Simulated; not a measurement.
# Ba3Sb3Na3, PBE: a self-consistent calculation at fixed positions

Program: an electronic-structure code (development build), plane waves with its own PAW datasets. The cell is a known structure type with other elements put in, at an estimated volume. It was generated, and needn't be a real material.

## Input

Lengths are in Å, energies in eV and positions fractional. Keys for the starting density, mixing and convergence are left out.

```yaml
crystal:
  lattice:
    - [4.285158, 7.422106, 0.0]
    - [-4.285158, 7.422106, 0.0]
    - [0.0, 0.0, 5.078742]
  atoms:
    - { symbol: Ba, position: [0.4195, 0.5805, 0.0] }
    - { symbol: Ba, position: [0.5805, 0.0, 0.0] }
    - { symbol: Ba, position: [0.0, 0.4195, 0.0] }
    - { symbol: Sb, position: [0.0, 0.0, 0.0] }
    - { symbol: Na, position: [0.241, 0.0, 0.5] }
    - { symbol: Na, position: [0.0, 0.759, 0.5] }
    - { symbol: Na, position: [0.759, 0.241, 0.5] }
    - { symbol: Sb, position: [0.6667, 0.6666, 0.5] }
    - { symbol: Sb, position: [0.3333, 0.3334, 0.5] }
kpoints:
  mp_grid: { grid: [3, 3, 4], shift: [0.0, 0.0, 0.0] }
magnetization:
  spin_polarized: false
scf:
  occupations: { method: cold, width: 0.0221 }
  lower_state_search: "off"
hamiltonian:
  pseudopotentials: { kind: paw }
  xc: pbe
basis:
  ecutwfc: 420
```

## Result

- Free energy: -41769.2103 eV per cell, -4641.0234 eV per atom (its zero depends on the PAW datasets)
- Energy extrapolated to zero smearing: -41769.2103 eV per cell
- Valence electrons: 102
- k-points at the start of the run: 12
- Spin: not polarised

Electrons near each atom are the smooth valence density's integral over a sphere (radii in Å: Ba 1.40, Sb 1.40, Na 1.40). The spheres may overlap, only waves up to 11 Å⁻¹ are summed, and the values aren't ionic charges.

| Atom | Electrons |
|---|---|
| Ba 1 | 7.35 |
| Ba 2 | 7.35 |
| Ba 3 | 7.35 |
| Sb 4 | 13.13 |
| Na 5 | 8.27 |
| Na 6 | 8.27 |
| Na 7 | 8.27 |
| Sb 8 | 13.16 |
| Sb 9 | 13.16 |

Long-wave Fourier components of the smooth valence density, as its integral over the cell times exp(-iG·r), in electrons:

| h k l | d, Å | Re | Im |
|---|---|---|---|
| 0 1 0 | 7.422 | 3.24 | 0.00 |
| 1 0 0 | 7.422 | 3.25 | 0.00 |
| 1 1 0 | 7.422 | 3.25 | 0.00 |
| 0 0 1 | 5.079 | -16.5 | 0.00 |
| 1 -1 0 | 4.285 | 21.0 | -3.99 |
| 1 2 0 | 4.285 | 21.0 | -3.99 |
| 2 1 0 | 4.285 | 21.0 | 3.99 |
| 0 1 1 | 4.191 | 10.3 | 0.00 |
| 0 1 -1 | 4.191 | 10.3 | 0.00 |
| 1 0 1 | 4.191 | 10.2 | 0.00 |
| 1 0 -1 | 4.191 | 10.2 | 0.00 |
| 1 1 1 | 4.191 | 10.2 | 0.00 |
| 1 1 -1 | 4.191 | 10.2 | 0.00 |
| 0 2 0 | 3.711 | 2.66 | 0.00 |

This state isn't known to be the ground state.
